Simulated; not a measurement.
# Bi2Pd4, PBEsol: a self-consistent calculation at fixed positions

Program: an electronic-structure code (development build), plane waves with its own PAW datasets. The cell is a known structure type with other elements put in, then strained and with its atoms displaced. It was generated, and needn't be a real material.

## Input

Lengths are in Å, energies in eV and positions fractional. Keys for the starting density, mixing and convergence are left out.

```yaml
crystal:
  lattice:
    - [0.056722, 3.782806, 3.717863]
    - [3.778529, -0.06917, 3.843755]
    - [3.679292, 3.809461, 0.030067]
  atoms:
    - { symbol: Bi, position: [0.983405, 0.025193, 0.997859] }
    - { symbol: Bi, position: [0.225422, 0.263353, 0.246004] }
    - { symbol: Pd, position: [0.598884, 0.628815, 0.651013] }
    - { symbol: Pd, position: [0.136479, 0.671598, 0.585928] }
    - { symbol: Pd, position: [0.605982, 0.623351, 0.149223] }
    - { symbol: Pd, position: [0.61627, 0.169241, 0.6044] }
kpoints:
  mp_grid: { grid: [4, 4, 4], shift: [0.5, 0.0, 0.5] }
magnetization:
  spin_polarized: false
scf:
  occupations: { method: fermi_dirac, width: 0.0398 }
  lower_state_search: "off"
hamiltonian:
  pseudopotentials: { kind: paw }
  xc: pbesol
basis:
  ecutwfc: 420
```

## Result

- Free energy: -52110.2336 eV per cell, -8685.0389 eV per atom (its zero depends on the PAW datasets)
- Energy extrapolated to zero smearing: -52110.2124 eV per cell
- Valence electrons: 102
- k-points at the start of the run: 32
- Spin: not polarised

Electrons near each atom are the smooth valence density's integral over a sphere (radii in Å: Bi 1.40, Pd 1.40). The spheres may overlap, only waves up to 11 Å⁻¹ are summed, and the values aren't ionic charges.

| Atom | Electrons |
|---|---|
| Bi 1 | 12.78 |
| Bi 2 | 12.82 |
| Pd 3 | 17.46 |
| Pd 4 | 17.56 |
| Pd 5 | 17.58 |
| Pd 6 | 17.49 |

Long-wave Fourier components of the smooth valence density, as its integral over the cell times exp(-iG·r), in electrons:

| h k l | d, Å | Re | Im |
|---|---|---|---|
| 0 1 0 | 4.460 | -10.6 | 8.44 |
| 1 1 1 | 4.355 | -12.9 | -8.01 |
| 0 0 1 | 4.304 | -12.8 | 5.86 |
| 1 0 0 | 4.265 | -12.2 | 6.65 |
| 1 0 1 | 3.830 | 0.69 | -0.58 |
| 1 1 0 | 3.762 | 11.5 | -2.18 |
| 0 1 1 | 3.698 | 0.65 | -0.85 |
| 0 1 -1 | 2.718 | 13.2 | -3.45 |
| 1 2 1 | 2.694 | 13.5 | -1.30 |
| 1 -1 0 | 2.674 | 13.9 | 0.77 |
| 2 1 1 | 2.651 | 13.6 | 3.23 |
| 1 1 2 | 2.646 | 13.7 | 6.08 |
| 1 0 -1 | 2.584 | 13.3 | 4.41 |
| 1 -1 1 | 2.330 | 23.7 | -10.1 |

This state isn't known to be the ground state.
